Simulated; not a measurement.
# Ho2Sc2Sn2, a composed functional +U: a self-consistent calculation at fixed positions

Program: an electronic-structure code (development build), plane waves with its own PAW datasets. The cell is a known structure type with other elements put in, at an estimated volume. It was generated, and needn't be a real material.

## Input

Lengths are in Å, energies in eV and positions fractional. Keys for the starting density, mixing and convergence are left out.

```yaml
crystal:
  lattice:
    - [2.374681, 4.113068, 0.0]
    - [-2.374681, 4.113068, 0.0]
    - [0.0, 0.0, 7.438161]
  symmetry: { detect: false, time_reversal: true }
  atoms:
    - { symbol: Ho, position: [0.0, 0.0, 0.0] }
    - { symbol: Ho, position: [0.0, 0.0, 0.5] }
    - { symbol: Sc, position: [0.3333, 0.3334, 0.6907] }
    - { symbol: Sc, position: [0.6666, 0.6667, 0.1907] }
    - { symbol: Sn, position: [0.3333, 0.3334, 0.2802] }
    - { symbol: Sn, position: [0.6666, 0.6667, 0.7802] }
kpoints:
  mp_grid: { grid: [5, 5, 3], shift: [0.0, 0.0, 0.5] }
magnetization:
  spin_polarized: false
scf:
  occupations: { method: fermi_dirac }
hamiltonian:
  pseudopotentials: { kind: paw }
  xc: { exchange: r2scan, correlation: pbe }
  hubbard:
    projectors: all-electron-ortho-atomic
    sites: [{ species: Sc, l: d, u_eff: 6.94 }]
basis:
  ecutwfc: 500
```

## Result

- Free energy: -39003.4484 eV per cell, -6500.5747 eV per atom (its zero depends on the PAW datasets)
- Energy extrapolated to zero smearing: -39003.0587 eV per cell
- Valence electrons: 92
- k-points at the start of the run: 38
- Spin: not polarised

Electrons near each atom are the smooth valence density's integral over a sphere (radii in Å: Ho 1.40, Sc 1.40, Sn 1.40). The spheres may overlap, only waves up to 11 Å⁻¹ are summed, and the values aren't ionic charges.

| Atom | Electrons |
|---|---|
| Ho 1 | 19.04 |
| Ho 2 | 19.04 |
| Sc 3 | 9.35 |
| Sc 4 | 9.35 |
| Sn 5 | 12.60 |
| Sn 6 | 12.60 |

Eigenvalues of the Hubbard occupation matrices (for one spin):

- Sc 3 3d: 0.08 0.08 0.13 0.17 0.17
- Sc 4 3d: 0.08 0.08 0.13 0.17 0.17

Long-wave Fourier components of the smooth valence density, as its integral over the cell times exp(-iG·r), in electrons:

| h k l | d, Å | Re | Im |
|---|---|---|---|
| 0 1 0 | 4.113 | 14.4 | 0.01 |
| 1 0 0 | 4.113 | 14.4 | -0.01 |
| 1 1 0 | 4.113 | 14.4 | 0.00 |
| 0 0 2 | 3.719 | 2.05 | -2.60 |
| 0 1 1 | 3.599 | -4.84 | 7.55 |
| 0 1 -1 | 3.599 | 4.85 | 7.54 |
| 1 0 1 | 3.599 | -4.85 | 7.54 |
| 1 0 -1 | 3.599 | 4.84 | 7.55 |
| 1 1 1 | 3.599 | 4.85 | -7.55 |
| 1 1 -1 | 3.599 | -4.85 | -7.55 |
| 0 1 2 | 2.759 | 36.6 | 1.06 |
| 0 1 -2 | 2.759 | 36.6 | -1.07 |
| 1 0 2 | 2.759 | 36.6 | 1.07 |
| 1 0 -2 | 2.759 | 36.6 | -1.06 |

This state isn't known to be the ground state.
